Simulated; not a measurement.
# AlLiSi, r2SCAN: a self-consistent calculation at fixed positions

Program: an electronic-structure code (development build), plane waves with its own PAW datasets. The cell matches entry 8103924 of the Crystallography Open Database, at 1.024 times its volume per atom.

## Input

Lengths are in Å, energies in eV and positions fractional. Keys for the starting density, mixing and convergence are left out.

```yaml
crystal:
  lattice:
    - [0.0, 2.988581, 2.988581]
    - [2.988581, 0.0, 2.988581]
    - [2.988581, 2.988581, 0.0]
  atoms:
    - { symbol: Al, position: [0.0, 0.0, 0.0] }
    - { symbol: Li, position: [0.5, 0.5, 0.5] }
    - { symbol: Si, position: [0.25, 0.25, 0.25] }
kpoints:
  mp_grid: { grid: [5, 5, 5], shift: [0.0, 0.0, 0.0] }
magnetization:
  spin_polarized: false
scf:
  occupations: { method: tetrahedron }
  lower_state_search: "off"
hamiltonian:
  pseudopotentials: { kind: paw }
  xc: r2scan
basis:
  ecutwfc: 500
```

## Result

- Free energy: -1385.3178 eV per cell, -461.7726 eV per atom (its zero depends on the PAW datasets)
- Valence electrons: 10
- k-points at the start of the run: 10
- Spin: not polarised

Electrons near each atom are the smooth valence density's integral over a sphere (radii in Å: Al 1.40, Li 1.40, Si 1.40). The spheres may overlap, only waves up to 11 Å⁻¹ are summed, and the values aren't ionic charges.

| Atom | Electrons |
|---|---|
| Al 1 | 2.04 |
| Li 2 | 2.86 |
| Si 3 | 3.44 |

Long-wave Fourier components of the smooth valence density, as its integral over the cell times exp(-iG·r), in electrons:

| h k l | d, Å | Re | Im |
|---|---|---|---|
| 0 0 1 | 3.451 | -1.19 | -1.60 |
| 0 1 0 | 3.451 | -1.19 | -1.60 |
| 1 0 0 | 3.451 | -1.19 | -1.60 |
| 1 1 1 | 3.451 | -1.19 | 1.60 |
| 0 1 1 | 2.989 | 1.20 | 0.00 |
| 1 0 1 | 2.989 | 1.20 | 0.00 |
| 1 1 0 | 2.989 | 1.20 | 0.00 |
| 0 1 -1 | 2.113 | 1.50 | 0.00 |
| 1 0 -1 | 2.113 | 1.50 | 0.00 |
| 1 1 2 | 2.113 | 1.50 | 0.00 |
| 1 2 1 | 2.113 | 1.50 | 0.00 |
| 1 -1 0 | 2.113 | 1.50 | 0.00 |
| 2 1 1 | 2.113 | 1.50 | 0.00 |
| 0 1 2 | 1.802 | -1.60 | -0.22 |

This state isn't known to be the ground state.
